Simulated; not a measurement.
# Ba4Zn2N4, r2SCAN: a self-consistent calculation at fixed positions

Program: an electronic-structure code (development build), plane waves with its own PAW datasets. The cell is strained, with displaced atoms. It was generated, and needn't be a real material.

## Input

Lengths are in Å, energies in eV and positions fractional. Keys for the starting density, mixing and convergence are left out.

```yaml
crystal:
  lattice:
    - [-0.079001, 8.261276, -0.087428]
    - [4.189269, -0.0395, 0.030191]
    - [2.02742, 2.114293, -6.557678]
  atoms:
    - { symbol: Ba, position: [0.165233, 0.349779, 0.310932] }
    - { symbol: Ba, position: [0.670989, 0.344279, 0.310445] }
    - { symbol: Ba, position: [0.326702, 0.658307, 0.689704] }
    - { symbol: Ba, position: [0.829421, 0.648977, 0.686422] }
    - { symbol: Zn, position: [0.991866, 0.005224, 0.002187] }
    - { symbol: Zn, position: [0.494948, 0.009181, 0.998062] }
    - { symbol: "N", position: [0.07652, 0.14694, 0.716087] }
    - { symbol: "N", position: [0.57098, 0.136055, 0.719476] }
    - { symbol: "N", position: [0.435787, 0.864379, 0.272681] }
    - { symbol: "N", position: [0.932062, 0.856894, 0.277731] }
kpoints:
  mp_grid: { grid: [3, 5, 3], shift: [0.0, 0.0, 0.0] }
magnetization:
  spin_polarized: false
scf:
  occupations: { method: cold, width: 0.0679 }
  lower_state_search: "off"
hamiltonian:
  pseudopotentials: { kind: paw }
  xc: r2scan
basis:
  ecutwfc: 500
```

## Result

- Free energy: -32054.4536 eV per cell, -3205.4454 eV per atom (its zero depends on the PAW datasets)
- Energy extrapolated to zero smearing: -32054.4536 eV per cell
- Valence electrons: 84
- k-points at the start of the run: 23
- Spin: not polarised

Electrons near each atom are the smooth valence density's integral over a sphere (radii in Å: Ba 1.40, Zn 1.40, N 1.02). The spheres may overlap, only waves up to 11 Å⁻¹ are summed, and the values aren't ionic charges.

| Atom | Electrons |
|---|---|
| Ba 1 | 7.39 |
| Ba 2 | 7.39 |
| Ba 3 | 7.38 |
| Ba 4 | 7.38 |
| Zn 5 | 11.97 |
| Zn 6 | 12.08 |
| N 7 | 4.73 |
| N 8 | 4.76 |
| N 9 | 4.77 |
| N 10 | 4.78 |

Long-wave Fourier components of the smooth valence density, as the integral over the cell of the density times exp(-iG·r), in electrons:

| h k l | d, Å | Re | Im |
|---|---|---|---|
| 1 0 0 | 7.830 | 0.23 | 0.25 |
| 0 0 1 | 6.549 | 6.76 | -0.13 |
| 1 0 1 | 6.064 | 0.05 | -0.36 |
| 1 0 -1 | 4.383 | -0.77 | 0.47 |
| 0 1 0 | 4.006 | 18.2 | -0.93 |
| 0 1 1 | 3.973 | 18.9 | -0.72 |
| 2 0 1 | 3.962 | 18.1 | 0.95 |
| 2 0 0 | 3.915 | 18.9 | 0.80 |
| 1 -1 0 | 3.737 | -0.73 | -0.03 |
| 1 1 1 | 3.669 | 0.47 | 0.14 |
| 1 0 2 | 3.436 | -0.04 | -0.10 |
| 1 -1 -1 | 3.429 | -0.04 | 0.31 |
| 1 1 0 | 3.417 | -0.63 | 0.21 |
| 0 0 2 | 3.275 | -8.77 | -0.78 |

This state isn't known to be the ground state.
